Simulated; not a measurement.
# Hg12Y4, r2SCAN: a self-consistent calculation at fixed positions

Program: an electronic-structure code (development build), plane waves with its own PAW datasets. The cell is a known structure type with other elements put in, then strained and with its atoms displaced. It was generated, and needn't be a real material.

## Input

Lengths are in Å, energies in eV and positions fractional. Keys for the starting density, mixing and convergence are left out.

```yaml
crystal:
  lattice:
    - [7.422081, 0.10601, -0.073328]
    - [0.069802, 5.012478, 0.023793]
    - [-0.110825, 0.054612, 11.235704]
  atoms:
    - { symbol: Hg, position: [0.224484, 0.265801, 0.032799] }
    - { symbol: Hg, position: [0.285268, 0.752154, 0.540412] }
    - { symbol: Hg, position: [0.708767, 0.266894, 0.44563] }
    - { symbol: Hg, position: [0.774261, 0.757955, 0.945758] }
    - { symbol: Hg, position: [0.517559, 0.253901, 0.891186] }
    - { symbol: Hg, position: [0.95011, 0.754253, 0.383634] }
    - { symbol: Hg, position: [0.044134, 0.220474, 0.593924] }
    - { symbol: Hg, position: [0.460996, 0.760185, 0.102534] }
    - { symbol: "Y", position: [0.273436, 0.243971, 0.340201] }
    - { symbol: "Y", position: [0.227501, 0.747991, 0.84837] }
    - { symbol: "Y", position: [0.77914, 0.217622, 0.167904] }
    - { symbol: "Y", position: [0.691073, 0.755797, 0.672479] }
    - { symbol: Hg, position: [0.919678, 0.265004, 0.863283] }
    - { symbol: Hg, position: [0.57151, 0.749432, 0.366477] }
    - { symbol: Hg, position: [0.417439, 0.268856, 0.645017] }
    - { symbol: Hg, position: [0.089908, 0.757017, 0.153233] }
kpoints:
  mp_grid: { grid: [3, 4, 2], shift: [0.0, 0.5, 0.0] }
magnetization:
  spin_polarized: false
scf:
  occupations: { method: fermi_dirac, width: 0.1152 }
  lower_state_search: "off"
hamiltonian:
  pseudopotentials: { kind: paw }
  xc: r2scan
basis:
  ecutwfc: 500
```

## Result

- Free energy: -181376.9787 eV per cell, -11336.0612 eV per atom (its zero depends on the PAW datasets)
- Energy extrapolated to zero smearing: -181376.8060 eV per cell
- Valence electrons: 284
- k-points at the start of the run: 12
- Spin: not polarised

Electrons near each atom are the smooth valence density's integral over a sphere (radii in Å: Hg 1.40, Y 1.40). The spheres may overlap, only waves up to 11 Å⁻¹ are summed, and the values aren't ionic charges.

| Atom | Electrons |
|---|---|
| Hg 1 | 18.67 |
| Hg 2 | 18.65 |
| Hg 3 | 18.65 |
| Hg 4 | 18.64 |
| Hg 5 | 18.64 |
| Hg 6 | 18.61 |
| Hg 7 | 18.57 |
| Hg 8 | 18.60 |
| Y 9 | 8.62 |
| Y 10 | 8.64 |
| Y 11 | 8.62 |
| Y 12 | 8.63 |
| Hg 13 | 18.62 |
| Hg 14 | 18.68 |
| Hg 15 | 18.68 |
| Hg 16 | 18.64 |

Long-wave Fourier components of the smooth valence density, as the integral over the cell of the density times exp(-iG·r), in electrons:

| h k l | d, Å | Re | Im |
|---|---|---|---|
| 0 0 1 | 11.234 | -0.19 | -1.14 |
| 1 0 0 | 7.419 | -6.61 | -4.62 |
| 1 0 -1 | 6.248 | 0.15 | 3.17 |
| 1 0 1 | 6.135 | 3.34 | -6.16 |
| 0 0 2 | 5.617 | 44.5 | 10.8 |
| 0 1 0 | 5.011 | 1.07 | 0.76 |
| 0 1 1 | 4.593 | 45.6 | -3.35 |
| 0 1 -1 | 4.559 | -46.8 | 2.46 |
| 1 0 -2 | 4.522 | 50.2 | -6.03 |
| 1 0 2 | 4.436 | -55.6 | -3.52 |
| 1 1 0 | 4.208 | 1.49 | -1.10 |
| 1 -1 0 | 4.099 | 6.18 | 2.76 |
| 1 1 -1 | 3.944 | -20.0 | 8.72 |
| 1 1 1 | 3.937 | -16.9 | 0.40 |

This state isn't known to be the ground state.
